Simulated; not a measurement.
# HoNi4Sn, LDA with spin-orbit coupling: a self-consistent calculation at fixed positions

Program: an electronic-structure code (development build), plane waves with its own PAW datasets. The cell is a known structure type with other elements put in, at an estimated volume. It was generated, and needn't be a real material.

## Input

Lengths are in Å, energies in eV and positions fractional. Keys for the starting density, mixing and convergence are left out.

```yaml
crystal:
  lattice:
    - [0.0, 3.55282665, 3.55282665]
    - [3.55282665, 0.0, 3.55282665]
    - [3.55282665, 3.55282665, 0.0]
  atoms:
    - { symbol: Ho, position: [0.0, 0.0, 0.0], spin: 4, spin_axis: [0.0, 0.70711, 0.70711] }
    - { symbol: Ni, position: [0.623, 0.623, 0.623], spin: 2, spin_axis: [0.0, 0.70711, 0.70711] }
    - { symbol: Ni, position: [0.131, 0.623, 0.623], spin: 2, spin_axis: [0.0, 0.70711, 0.70711] }
    - { symbol: Ni, position: [0.623, 0.623, 0.131], spin: 2, spin_axis: [0.0, 0.70711, 0.70711] }
    - { symbol: Ni, position: [0.623, 0.131, 0.623], spin: 2, spin_axis: [0.0, 0.70711, 0.70711] }
    - { symbol: Sn, position: [0.25, 0.25, 0.25] }
kpoints:
  mp_grid: { grid: [5, 5, 5], shift: [0.0, 0.0, 0.0] }
magnetization:
  noncollinear: true
  spin_orbit: true
scf:
  occupations: { method: fermi_dirac, width: 0.0214 }
hamiltonian:
  pseudopotentials: { kind: paw_fr }
  xc: lda
basis:
  ecutwfc: 420
```

## Result

- Free energy: -40090.4852 eV per cell, -6681.7475 eV per atom (its zero depends on the PAW datasets)
- Energy extrapolated to zero smearing: -40090.4758 eV per cell
- Valence electrons: 107
- k-points at the start of the run: 45
- Spin: spinor wavefunctions
- Total spin moment of the cell: about (0.0, 2.5, 2.5) μB

Electrons near each atom are the smooth valence density's integral over a sphere (radii in Å: Ho 1.40, Ni 1.38, Sn 1.40). The spheres may overlap, only waves up to 11 Å⁻¹ are summed, and the values aren't ionic charges. The spin moments are the program's own, under a smooth weight round each atom that overlaps its neighbours', so an atom can show some of a neighbour's spin and they needn't add up to the total.

| Atom | Electrons | Spin moment (x, y, z), μB |
|---|---|---|
| Ho 1 | 18.91 | 0.00, 2.39, 2.39 |
| Ni 2 | 17.73 | 0.00, 0.02, 0.02 |
| Ni 3 | 17.73 | 0.00, 0.02, 0.02 |
| Ni 4 | 17.73 | 0.00, 0.02, 0.02 |
| Ni 5 | 17.73 | 0.00, 0.02, 0.02 |
| Sn 6 | 12.19 | 0.00, -0.01, -0.01 |

Long-wave Fourier components of the smooth valence density, as its integral over the cell times exp(-iG·r), in electrons:

| h k l | d, Å | Re | Im |
|---|---|---|---|
| 0 0 1 | 4.103 | -6.43 | 10.8 |
| 0 1 0 | 4.103 | -6.43 | 10.8 |
| 1 0 0 | 4.103 | -6.43 | 10.8 |
| 1 1 1 | 4.103 | -6.43 | -10.8 |
| 0 1 1 | 3.553 | 7.18 | 0.00 |
| 1 0 1 | 3.553 | 7.18 | 0.00 |
| 1 1 0 | 3.553 | 7.18 | 0.00 |
| 0 1 -1 | 2.512 | 18.6 | 0.00 |
| 1 0 -1 | 2.512 | 18.6 | 0.00 |
| 1 1 2 | 2.512 | 18.6 | 0.00 |
| 1 2 1 | 2.512 | 18.6 | 0.00 |
| 1 -1 0 | 2.512 | 18.6 | 0.00 |
| 2 1 1 | 2.512 | 18.6 | 0.00 |
| 0 1 2 | 2.142 | 25.5 | 21.5 |

This state isn't known to be the ground state. An open f shell has many self-consistent states, and a run often ends in a higher one.
